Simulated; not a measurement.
# Ti6C4Al2, PBE: a self-consistent calculation at fixed positions

Program: an electronic-structure code (development build), plane waves with its own PAW datasets. The cell is disordered. It was generated, and needn't be a real material.

## Input

Lengths are in Å, energies in eV and positions fractional. Keys for the starting density, mixing and convergence are left out.

```yaml
crystal:
  lattice:
    - [5.781606, 0.800904, -0.211021]
    - [-0.483938, 5.384406, 0.229957]
    - [0.216882, -0.571579, 5.371759]
  atoms:
    - { symbol: Ti, position: [0.583865, 0.119291, 0.933594] }
    - { symbol: Ti, position: [0.338779, 0.415587, 0.608301] }
    - { symbol: C, position: [0.380785, 0.871479, 0.663343] }
    - { symbol: C, position: [0.324031, 0.859645, 0.07399] }
    - { symbol: C, position: [0.839668, 0.837282, 0.09995] }
    - { symbol: C, position: [0.397776, 0.731472, 0.359755] }
    - { symbol: Ti, position: [0.748524, 0.642038, 0.727495] }
    - { symbol: Ti, position: [0.076846, 0.155321, 0.255487] }
    - { symbol: Ti, position: [0.650738, 0.036417, 0.42861] }
    - { symbol: Ti, position: [0.02791, 0.050448, 0.748631] }
    - { symbol: Al, position: [0.034583, 0.715131, 0.388449] }
    - { symbol: Al, position: [0.315733, 0.482981, 0.078535] }
kpoints:
  mp_grid: { grid: [3, 4, 4], shift: [0.5, 0.0, 0.0] }
magnetization:
  spin_polarized: false
scf:
  occupations: { method: fermi_dirac }
  lower_state_search: "off"
hamiltonian:
  pseudopotentials: { kind: paw }
  xc: pbe
basis:
  ecutwfc: 420
```

## Result

- Free energy: -17069.9062 eV per cell, -1422.4922 eV per atom (its zero depends on the PAW datasets)
- Energy extrapolated to zero smearing: -17069.7325 eV per cell
- Valence electrons: 94
- k-points at the start of the run: 26
- Spin: not polarised

Electrons near each atom are the smooth valence density's integral over a sphere (radii in Å: Ti 1.40, C 1.06, Al 1.40). The spheres may overlap, only waves up to 11 Å⁻¹ are summed, and the values aren't ionic charges.

| Atom | Electrons |
|---|---|
| Ti 1 | 11.11 |
| Ti 2 | 11.05 |
| C 3 | 3.65 |
| C 4 | 3.65 |
| C 5 | 3.64 |
| C 6 | 3.84 |
| Ti 7 | 10.83 |
| Ti 8 | 11.07 |
| Ti 9 | 11.12 |
| Ti 10 | 11.00 |
| Al 11 | 2.72 |
| Al 12 | 2.68 |

Long-wave Fourier components of the smooth valence density, as its integral over the cell times exp(-iG·r), in electrons:

| h k l | d, Å | Re | Im |
|---|---|---|---|
| 1 0 0 | 5.834 | -5.01 | 1.76 |
| 0 0 1 | 5.394 | -7.41 | 10.7 |
| 0 1 0 | 5.393 | 21.0 | -4.93 |
| 1 1 0 | 4.054 | -1.60 | 4.42 |
| 1 0 -1 | 3.976 | 7.54 | 7.28 |
| 0 1 -1 | 3.947 | 9.07 | 6.12 |
| 1 0 1 | 3.946 | -3.04 | -0.56 |
| 1 -1 0 | 3.873 | 11.8 | 9.77 |
| 0 1 1 | 3.694 | 2.40 | -7.19 |
| 1 1 -1 | 3.330 | 2.50 | -1.90 |
| 1 -1 1 | 3.211 | 3.39 | -0.54 |
| 1 1 1 | 3.158 | -2.02 | -3.04 |
| 1 -1 -1 | 3.085 | -14.4 | -17.8 |
| 2 0 0 | 2.917 | 0.40 | -6.55 |

This state isn't known to be the ground state.
